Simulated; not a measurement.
# IrCl6K2, PBE: a self-consistent calculation at fixed positions

Program: an electronic-structure code (development build), plane waves with its own PAW datasets. The cell is disordered. It was generated, and needn't be a real material.

## Input

Lengths are in Å, energies in eV and positions fractional. Keys for the starting density, mixing and convergence are left out.

```yaml
crystal:
  lattice:
    - [6.538325, -0.91262, -0.476608]
    - [0.061492, 6.112896, 0.175495]
    - [-0.151191, -0.143347, 6.136769]
  atoms:
    - { symbol: Ir, position: [0.379761, 0.256464, 0.007848] }
    - { symbol: Cl, position: [0.18983, 0.765314, 0.688927] }
    - { symbol: Cl, position: [0.074223, 0.770035, 0.274971] }
    - { symbol: Cl, position: [0.694111, 0.911007, 0.710568] }
    - { symbol: Cl, position: [0.65937, 0.459381, 0.61624] }
    - { symbol: Cl, position: [0.960947, 0.088833, 0.006731] }
    - { symbol: Cl, position: [0.88987, 0.494004, 0.981] }
    - { symbol: K, position: [0.579381, 0.782685, 0.201814] }
    - { symbol: K, position: [0.072448, 0.256773, 0.510025] }
kpoints:
  mp_grid: { grid: [3, 3, 3], shift: [0.5, 0.0, 0.0] }
magnetization:
  spin_polarized: false
scf:
  occupations: { method: fermi_dirac }
  lower_state_search: "off"
hamiltonian:
  pseudopotentials: { kind: paw }
  xc: pbe
basis:
  ecutwfc: 420
```

## Result

- Free energy: -21486.1066 eV per cell, -2387.3452 eV per atom (its zero depends on the PAW datasets)
- Energy extrapolated to zero smearing: -21485.8392 eV per cell
- Valence electrons: 77
- k-points at the start of the run: 14
- Spin: not polarised

Electrons near each atom are the smooth valence density's integral over a sphere (radii in Å: Ir 1.40, Cl 1.28, K 1.40). The spheres may overlap, only waves up to 11 Å⁻¹ are summed, and the values aren't ionic charges.

| Atom | Electrons |
|---|---|
| Ir 1 | 15.32 |
| Cl 2 | 6.05 |
| Cl 3 | 6.05 |
| Cl 4 | 6.08 |
| Cl 5 | 6.05 |
| Cl 6 | 6.06 |
| Cl 7 | 6.04 |
| K 8 | 7.82 |
| K 9 | 7.81 |

Long-wave Fourier components of the smooth valence density, as the integral over the cell of the density times exp(-iG·r), in electrons:

| h k l | d, Å | Re | Im |
|---|---|---|---|
| 1 0 0 | 6.534 | 2.01 | -2.22 |
| 0 0 1 | 6.114 | 12.1 | 2.62 |
| 0 1 0 | 6.064 | 0.33 | -4.66 |
| 1 -1 0 | 4.764 | 9.99 | -3.42 |
| 1 0 -1 | 4.688 | -4.27 | -3.34 |
| 0 1 -1 | 4.321 | -2.42 | -8.43 |
| 0 1 1 | 4.290 | 5.82 | -10.8 |
| 1 0 1 | 4.270 | -9.97 | -2.65 |
| 1 1 0 | 4.182 | -7.36 | -0.52 |
| 1 -1 -1 | 3.877 | 5.37 | -5.10 |
| 1 -1 1 | 3.649 | 7.97 | -10.7 |
| 1 1 -1 | 3.560 | -7.01 | 5.23 |
| 1 1 1 | 3.352 | -9.54 | 11.7 |
| 2 0 0 | 3.267 | 5.90 | -4.26 |

This state isn't known to be the ground state.
